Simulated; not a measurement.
# O3CrCe, HSE06: a self-consistent calculation at fixed positions

Program: an electronic-structure code (development build), plane waves with its own PAW datasets. The cell matches entry 4124862 of the Crystallography Open Database, at 1.012 times its volume per atom.

## Input

Lengths are in Å, energies in eV and positions fractional. Keys for the starting density, mixing and convergence are left out.

```yaml
crystal:
  lattice:
    - [3.905055, 0.0, 0.0]
    - [0.0, 3.905055, 0.0]
    - [0.0, 0.0, 3.905055]
  atoms:
    - { symbol: O, position: [0.5, 0.5, 0.0], spin: 0.0 }
    - { symbol: O, position: [0.0, 0.5, 0.5], spin: 0.0 }
    - { symbol: O, position: [0.5, 0.0, 0.5], spin: 0.0 }
    - { symbol: Cr, position: [0.5, 0.5, 0.5], spin: 3.0 }
    - { symbol: Ce, position: [0.0, 0.0, 0.0], spin: 1.0 }
kpoints:
  mp_grid: { grid: [5, 5, 5], shift: [0, 0, 0] }
magnetization:
  spin_polarized: true
scf:
  occupations: { method: fermi_dirac, width: 0.0947 }
hamiltonian:
  pseudopotentials: { kind: paw }
  xc: hse06
basis:
  ecutwfc: 420
```

## Result

- Free energy: -11664.4017 eV per cell, -2332.8803 eV per atom (its zero depends on the PAW datasets)
- Energy extrapolated to zero smearing: -11664.4017 eV per cell
- Valence electrons: 44
- k-points at the start of the run: 10
- Spin: collinear
- Total spin moment of the cell: about 4.0 μB

Electrons near each atom are the smooth valence density's integral over a sphere (radii in Å: O 0.95, Cr 1.40, Ce 1.40). The spheres may overlap, only waves up to 11 Å⁻¹ are summed, and the values aren't ionic charges. The spin moments are the program's own, from other spheres that don't overlap.

| Atom | Electrons | Spin moment, μB |
|---|---|---|
| O 1 | 5.77 | 0.03 |
| O 2 | 5.77 | 0.03 |
| O 3 | 5.77 | 0.03 |
| Cr 4 | 14.38 | 2.38 |
| Ce 5 | 9.09 | 0.99 |

Long-wave Fourier components of the smooth valence density, as the integral over the cell of the density times exp(-iG·r), in electrons:

| h k l | d, Å | Re | Im |
|---|---|---|---|
| 0 0 1 | 3.905 | -9.37 | 0.00 |
| 0 1 0 | 3.905 | -9.37 | 0.00 |
| 1 0 0 | 3.905 | -9.37 | 0.00 |
| 0 1 1 | 2.761 | 8.39 | 0.00 |
| 0 1 -1 | 2.761 | 8.38 | 0.00 |
| 1 0 1 | 2.761 | 8.38 | 0.00 |
| 1 0 -1 | 2.761 | 8.39 | 0.00 |
| 1 1 0 | 2.761 | 8.39 | 0.00 |
| 1 -1 0 | 2.761 | 8.38 | 0.00 |
| 1 1 1 | 2.255 | 5.62 | 0.00 |
| 1 1 -1 | 2.255 | 5.62 | 0.00 |
| 1 -1 1 | 2.255 | 5.65 | 0.00 |
| 1 -1 -1 | 2.255 | 5.62 | 0.00 |
| 0 0 2 | 1.952 | 16.6 | 0.00 |

This state isn't known to be the ground state. A hybrid can settle in a wrong state on a partly filled d or f shell, so these values are doubtful.
